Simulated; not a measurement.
# Pt2F7Nb2, PBE: a self-consistent calculation at fixed positions

Program: an electronic-structure code (development build), plane waves with its own PAW datasets. The cell is a crystal's, with a point defect. It was generated, and needn't be a real material.

## Input

Lengths are in Å, energies in eV and positions fractional. Keys for the starting density, mixing and convergence are left out.

```yaml
crystal:
  lattice:
    - [3.95097, 5.991378, 0.039617]
    - [-3.751324, 5.834848, -0.126428]
    - [0.426705, 0.428526, 3.941699]
  atoms:
    - { symbol: Pt, position: [0.655862, 0.809872, 0.282439] }
    - { symbol: Pt, position: [0.351987, 0.191361, 0.72307] }
    - { symbol: F, position: [0.295187, 0.509114, 0.721164] }
    - { symbol: F, position: [0.402153, 0.875922, 0.675282] }
    - { symbol: F, position: [0.603837, 0.104945, 0.310744] }
    - { symbol: Nb, position: [0.162038, 0.782446, 0.732843] }
    - { symbol: Nb, position: [0.825334, 0.236156, 0.264368] }
    - { symbol: F, position: [0.080454, 0.852888, 0.263576] }
    - { symbol: F, position: [0.915756, 0.1427, 0.755357] }
    - { symbol: F, position: [0.853032, 0.754364, 0.84136] }
    - { symbol: F, position: [0.145926, 0.237786, 0.170117] }
kpoints:
  mp_grid: { grid: [3, 3, 5], shift: [0.0, 0.5, 0.0] }
magnetization:
  spin_polarized: false
scf:
  occupations: { method: fermi_dirac }
  lower_state_search: "off"
hamiltonian:
  pseudopotentials: { kind: paw }
  xc: pbe
basis:
  ecutwfc: 420
```

## Result

- Free energy: -39799.5060 eV per cell, -3618.1369 eV per atom (its zero depends on the PAW datasets)
- Energy extrapolated to zero smearing: -39799.3170 eV per cell
- Valence electrons: 111
- k-points at the start of the run: 23
- Spin: not polarised

Electrons near each atom are the smooth valence density's integral over a sphere (radii in Å: Pt 1.40, F 0.96, Nb 1.40). The spheres may overlap, only waves up to 11 Å⁻¹ are summed, and the values aren't ionic charges.

| Atom | Electrons |
|---|---|
| Pt 1 | 17.03 |
| Pt 2 | 16.97 |
| F 3 | 6.86 |
| F 4 | 6.75 |
| F 5 | 6.79 |
| Nb 6 | 11.92 |
| Nb 7 | 11.13 |
| F 8 | 6.75 |
| F 9 | 6.75 |
| F 10 | 6.68 |
| F 11 | 6.67 |

Long-wave Fourier components of the smooth valence density, as its integral over the cell times exp(-iG·r), in electrons:

| h k l | d, Å | Re | Im |
|---|---|---|---|
| 1 0 0 | 6.477 | -0.78 | -4.95 |
| 0 1 0 | 6.337 | 26.7 | 0.90 |
| 1 1 0 | 5.882 | -9.38 | 6.38 |
| 0 0 1 | 3.935 | -6.67 | 5.39 |
| 1 -1 0 | 3.819 | 2.50 | 4.74 |
| 1 0 1 | 3.634 | 41.3 | -0.26 |
| 2 1 0 | 3.523 | 30.8 | -4.02 |
| 1 2 0 | 3.455 | -7.99 | -4.37 |
| 1 1 1 | 3.429 | -9.67 | 1.88 |
| 0 1 -1 | 3.425 | -3.23 | 4.16 |
| 0 1 1 | 3.266 | -4.81 | -6.59 |
| 2 0 0 | 3.239 | -13.8 | 2.73 |
| 0 2 0 | 3.168 | -37.2 | 0.47 |
| 1 0 -1 | 3.144 | -19.9 | 3.14 |

This state isn't known to be the ground state.
